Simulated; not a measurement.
# H4Cl4Bi6Re2, r2SCAN: a self-consistent calculation at fixed positions

Program: an electronic-structure code (development build), plane waves with its own PAW datasets. The cell is a known structure type with other elements put in, at an estimated volume. It was generated, and needn't be a real material.

## Input

Lengths are in Å, energies in eV and positions fractional. Keys for the starting density, mixing and convergence are left out.

```yaml
crystal:
  lattice:
    - [10.991665, 0.0, 0.0]
    - [0.0, 4.632457, 0.0]
    - [0.0, 0.0, 8.232436]
  atoms:
    - { symbol: H, position: [0.117324, 0.215257, 0.041424] }
    - { symbol: H, position: [0.382676, 0.784743, 0.541424] }
    - { symbol: H, position: [0.882676, 0.215257, 0.041424] }
    - { symbol: H, position: [0.617324, 0.784743, 0.541424] }
    - { symbol: Cl, position: [0.2487, 0.2325, 0.1954] }
    - { symbol: Cl, position: [0.2513, 0.7675, 0.6954] }
    - { symbol: Cl, position: [0.7513, 0.2325, 0.1954] }
    - { symbol: Cl, position: [0.7487, 0.7675, 0.6954] }
    - { symbol: Bi, position: [0.0, 0.748, 0.213] }
    - { symbol: Bi, position: [0.5, 0.252, 0.713] }
    - { symbol: Bi, position: [0.0, 0.274, 0.49] }
    - { symbol: Bi, position: [0.5, 0.726, 0.99] }
    - { symbol: Bi, position: [0.0, 0.256, 0.919] }
    - { symbol: Bi, position: [0.5, 0.744, 0.419] }
    - { symbol: Re, position: [0.0, 0.3215, 0.25] }
    - { symbol: Re, position: [0.5, 0.6785, 0.75] }
kpoints:
  mp_grid: { grid: [2, 4, 3], shift: [0.0, 0.5, 0.5] }
magnetization:
  spin_polarized: false
scf:
  occupations: { method: methfessel_paxton, width: 0.0221 }
  lower_state_search: "off"
hamiltonian:
  pseudopotentials: { kind: paw }
  xc: r2scan
basis:
  ecutwfc: 500
```

## Result

- Free energy: -100592.6315 eV per cell, -6287.0395 eV per atom (its zero depends on the PAW datasets)
- Energy extrapolated to zero smearing: -100592.6310 eV per cell
- Valence electrons: 152
- k-points at the start of the run: 8
- Spin: not polarised

Electrons near each atom are the smooth valence density's integral over a sphere (radii in Å: H 0.66, Cl 1.28, Bi 1.40, Re 1.40). The spheres may overlap, only waves up to 11 Å⁻¹ are summed, and the values aren't ionic charges.

| Atom | Electrons |
|---|---|
| H 1 | 0.72 |
| H 2 | 0.72 |
| H 3 | 0.72 |
| H 4 | 0.72 |
| Cl 5 | 6.14 |
| Cl 6 | 6.14 |
| Cl 7 | 6.14 |
| Cl 8 | 6.14 |
| Bi 9 | 13.82 |
| Bi 10 | 13.82 |
| Bi 11 | 13.77 |
| Bi 12 | 13.77 |
| Bi 13 | 13.18 |
| Bi 14 | 13.18 |
| Re 15 | 15.56 |
| Re 16 | 15.56 |

Long-wave Fourier components of the smooth valence density, as its integral over the cell times exp(-iG·r), in electrons:

| h k l | d, Å | Re | Im |
|---|---|---|---|
| 1 0 1 | 6.589 | 5.42 | -41.0 |
| 1 0 -1 | 6.589 | 5.42 | 41.0 |
| 2 0 0 | 5.496 | 74.1 | 0.00 |
| 0 1 0 | 4.633 | -11.5 | 0.00 |
| 1 1 0 | 4.269 | 0.00 | -43.4 |
| 1 -1 0 | 4.269 | 0.00 | 43.4 |
| 0 0 2 | 4.116 | -21.4 | -2.63 |
| 0 1 1 | 4.037 | -9.55 | -2.20 |
| 0 1 -1 | 4.037 | 9.55 | -2.20 |
| 1 1 1 | 3.790 | 2.73 | 8.95 |
| 1 1 -1 | 3.790 | 2.73 | -8.95 |
| 1 -1 1 | 3.790 | 2.73 | 8.95 |
| 1 -1 -1 | 3.790 | 2.73 | -8.95 |
| 2 1 0 | 3.542 | -14.1 | 0.00 |

This state isn't known to be the ground state.
